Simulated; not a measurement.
# Ni3Si6Yb2, r2SCAN: a self-consistent calculation at fixed positions

Program: an electronic-structure code (development build), plane waves with its own PAW datasets. The cell is a known structure type with other elements put in, then strained and with its atoms displaced. It was generated, and needn't be a real material.

## Input

Lengths are in Å, energies in eV and positions fractional. Keys for the starting density, mixing and convergence are left out.

```yaml
crystal:
  lattice:
    - [4.403668, 5.012382, 0.106777]
    - [4.342321, -4.958, -0.389507]
    - [0.127631, -0.198594, -4.073665]
  atoms:
    - { symbol: Ni, position: [0.238321, 0.234715, 0.001061] }
    - { symbol: Ni, position: [0.772456, 0.767137, 0.006034] }
    - { symbol: Si, position: [0.389229, 0.07309, 0.49676] }
    - { symbol: Si, position: [0.607328, 0.926434, 0.50745] }
    - { symbol: Si, position: [0.081094, 0.388415, 0.50032] }
    - { symbol: Si, position: [0.926653, 0.609482, 0.49698] }
    - { symbol: Si, position: [0.376044, 0.376161, 0.496761] }
    - { symbol: Si, position: [0.623706, 0.630689, 0.501113] }
    - { symbol: Yb, position: [0.27609, 0.731185, 0.997949] }
    - { symbol: Yb, position: [0.722872, 0.270519, 0.002983] }
    - { symbol: Ni, position: [0.996393, 0.998951, 0.50325] }
kpoints:
  mp_grid: { grid: [3, 3, 5], shift: [0.5, 0.5, 0.5] }
magnetization:
  spin_polarized: false
scf:
  occupations: { method: methfessel_paxton, width: 0.1888 }
  lower_state_search: standard
hamiltonian:
  pseudopotentials: { kind: paw }
  xc: r2scan
basis:
  ecutwfc: 500
```

## Result

- Free energy: -48978.6769 eV per cell, -4452.6070 eV per atom (its zero depends on the PAW datasets)
- Energy extrapolated to zero smearing: -48978.7272 eV per cell
- Valence electrons: 126
- k-points at the start of the run: 23
- Spin: not polarised

Electrons near each atom are the smooth valence density's integral over a sphere (radii in Å: Ni 1.38, Si 1.40, Yb 1.40). The spheres may overlap, only waves up to 11 Å⁻¹ are summed, and the values aren't ionic charges.

| Atom | Electrons |
|---|---|
| Ni 1 | 17.78 |
| Ni 2 | 17.76 |
| Si 3 | 4.35 |
| Si 4 | 4.39 |
| Si 5 | 4.31 |
| Si 6 | 4.24 |
| Si 7 | 4.45 |
| Si 8 | 4.42 |
| Yb 9 | 22.04 |
| Yb 10 | 22.03 |
| Ni 11 | 17.46 |

Long-wave Fourier components of the smooth valence density, as its integral over the cell times exp(-iG·r), in electrons:

| h k l | d, Å | Re | Im |
|---|---|---|---|
| 1 0 0 | 6.614 | 9.56 | 0.04 |
| 0 1 0 | 6.503 | 11.5 | 0.19 |
| 1 -1 0 | 4.967 | 10.4 | -0.82 |
| 1 1 0 | 4.366 | 15.3 | 1.63 |
| 0 0 1 | 4.052 | 41.2 | -0.49 |
| 0 1 1 | 3.628 | -14.4 | 0.19 |
| 1 0 -1 | 3.482 | -16.3 | -0.55 |
| 1 0 1 | 3.430 | -14.4 | -0.17 |
| 2 0 0 | 3.307 | -43.9 | 2.26 |
| 1 -1 -1 | 3.304 | -19.2 | -1.15 |
| 0 1 -1 | 3.277 | -13.8 | -0.44 |
| 0 2 0 | 3.252 | -44.7 | 0.89 |
| 2 -1 0 | 3.114 | 29.6 | 0.46 |
| 1 -2 0 | 3.079 | 27.6 | 0.22 |

This state isn't known to be the ground state.
